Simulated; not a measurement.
# CsF6Nb, a composed functional: a self-consistent calculation at fixed positions

Program: an electronic-structure code (development build), plane waves with its own PAW datasets. The cell is strained, with displaced atoms. It was generated, and needn't be a real material.

## Input

Lengths are in Å, energies in eV and positions fractional. Keys for the starting density, mixing and convergence are left out.

```yaml
crystal:
  lattice:
    - [4.057493, 2.351296, 2.80613]
    - [-4.049137, 2.335745, 2.80703]
    - [-0.00929, -4.665469, 2.788575]
  atoms:
    - { symbol: Cs, position: [0.963861, 0.956423, 0.953007] }
    - { symbol: F, position: [0.19765, 0.567891, 0.289688] }
    - { symbol: F, position: [0.33034, 0.175734, 0.580136] }
    - { symbol: F, position: [0.514513, 0.2738, 0.218891] }
    - { symbol: F, position: [0.812632, 0.408622, 0.696784] }
    - { symbol: F, position: [0.674339, 0.749512, 0.431543] }
    - { symbol: F, position: [0.409219, 0.655587, 0.766393] }
    - { symbol: Nb, position: [0.505578, 0.47412, 0.538781] }
kpoints:
  mp_grid: { grid: [4, 4, 4], shift: [0.5, 0.0, 0.0] }
magnetization:
  spin_polarized: false
scf:
  occupations: { method: methfessel_paxton, width: 0.2905 }
  lower_state_search: "off"
hamiltonian:
  pseudopotentials: { kind: paw }
  xc: { exchange: r2scan, correlation: pbesol }
basis:
  ecutwfc: 500
```

## Result

- Free energy: -15142.6728 eV per cell, -1892.8341 eV per atom (its zero depends on the PAW datasets)
- Energy extrapolated to zero smearing: -15142.6728 eV per cell
- Valence electrons: 64
- k-points at the start of the run: 32
- Spin: not polarised

Electrons near each atom are the smooth valence density's integral over a sphere (radii in Å: Cs 1.40, F 0.96, Nb 1.40). The spheres may overlap, only waves up to 11 Å⁻¹ are summed, and the values aren't ionic charges.

| Atom | Electrons |
|---|---|
| Cs 1 | 6.69 |
| F 2 | 6.71 |
| F 3 | 6.80 |
| F 4 | 6.77 |
| F 5 | 6.78 |
| F 6 | 6.80 |
| F 7 | 6.94 |
| Nb 8 | 12.90 |

Long-wave Fourier components of the smooth valence density, as its integral over the cell times exp(-iG·r), in electrons:

| h k l | d, Å | Re | Im |
|---|---|---|---|
| 1 0 0 | 5.397 | -17.5 | -1.37 |
| 0 1 0 | 5.388 | -17.1 | -1.19 |
| 0 0 1 | 5.369 | -17.3 | 4.18 |
| 1 0 -1 | 4.055 | 17.5 | -0.50 |
| 1 -1 0 | 4.053 | 13.0 | -3.22 |
| 0 1 -1 | 4.042 | 12.7 | 2.63 |
| 1 1 0 | 3.611 | 8.45 | 4.09 |
| 0 1 1 | 3.602 | 11.1 | 0.09 |
| 1 0 1 | 3.598 | 10.7 | 0.01 |
| 1 1 -1 | 3.240 | -10.6 | -1.95 |
| 1 -1 -1 | 3.240 | -7.83 | 1.10 |
| 1 -1 1 | 3.230 | -8.59 | 3.82 |
| 1 1 1 | 2.801 | 21.1 | 9.17 |
| 2 0 0 | 2.699 | 1.64 | 5.01 |

This state isn't known to be the ground state.
